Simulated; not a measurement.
# Na2S, HSE06: a self-consistent calculation at fixed positions

Program: an electronic-structure code (development build), plane waves with its own PAW datasets. The cell is a known structure type with other elements put in, at an estimated volume. It was generated, and needn't be a real material.

## Input

Lengths are in Å, energies in eV and positions fractional. Keys for the starting density, mixing and convergence are left out.

```yaml
crystal:
  lattice:
    - [0.0, 3.222417, 3.222417]
    - [3.222417, 0.0, 3.222417]
    - [3.222417, 3.222417, 0.0]
  atoms:
    - { symbol: Na, position: [0.25, 0.25, 0.25] }
    - { symbol: Na, position: [0.75, 0.75, 0.75] }
    - { symbol: S, position: [0.0, 0.0, 0.0] }
kpoints:
  mp_grid: { grid: [3, 3, 3], shift: [0, 0, 0] }
magnetization:
  spin_polarized: false
scf:
  occupations: { method: fermi_dirac, width: 0.0586 }
hamiltonian:
  pseudopotentials: { kind: paw }
  xc: hse06
basis:
  ecutwfc: 420
```

## Result

The hybrid ran on the mesh above. Its free energy and density were then corrected to a 5×5×5 mesh, by adding the change that a PBE run showed between the two meshes.

- Free energy: -3879.1335 eV per cell, -1293.0445 eV per atom (its zero depends on the PAW datasets)
- Valence electrons: 24
- k-points at the start of the run: 4
- Spin: not polarised

Electrons near each atom are the smooth valence density's integral over a sphere (radii in Å: Na 1.40, S 1.32). The spheres may overlap, only waves up to 11 Å⁻¹ are summed, and the values aren't ionic charges.

| Atom | Electrons |
|---|---|
| Na 1 | 8.34 |
| Na 2 | 8.34 |
| S 3 | 5.36 |

Long-wave Fourier components of the smooth valence density, as its integral over the cell times exp(-iG·r), in electrons:

| h k l | d, Å | Re | Im |
|---|---|---|---|
| 1 1 1 | 3.721 | 3.75 | 0.00 |
| 0 1 0 | 3.721 | 3.75 | 0.00 |
| 1 0 0 | 3.721 | 3.75 | 0.00 |
| 0 0 1 | 3.721 | 3.75 | 0.00 |
| 0 1 1 | 3.222 | -10.7 | 0.00 |
| 1 0 1 | 3.222 | -10.7 | 0.00 |
| 1 1 0 | 3.222 | -10.7 | 0.00 |
| 1 1 2 | 2.279 | 12.9 | 0.00 |
| 1 2 1 | 2.279 | 12.9 | 0.00 |
| 1 -1 0 | 2.279 | 12.9 | 0.00 |
| 2 1 1 | 2.279 | 12.9 | 0.00 |
| 0 1 -1 | 2.279 | 12.9 | 0.00 |
| 1 0 -1 | 2.279 | 12.9 | 0.00 |
| 1 2 2 | 1.943 | 0.59 | 0.00 |

This state isn't known to be the ground state.
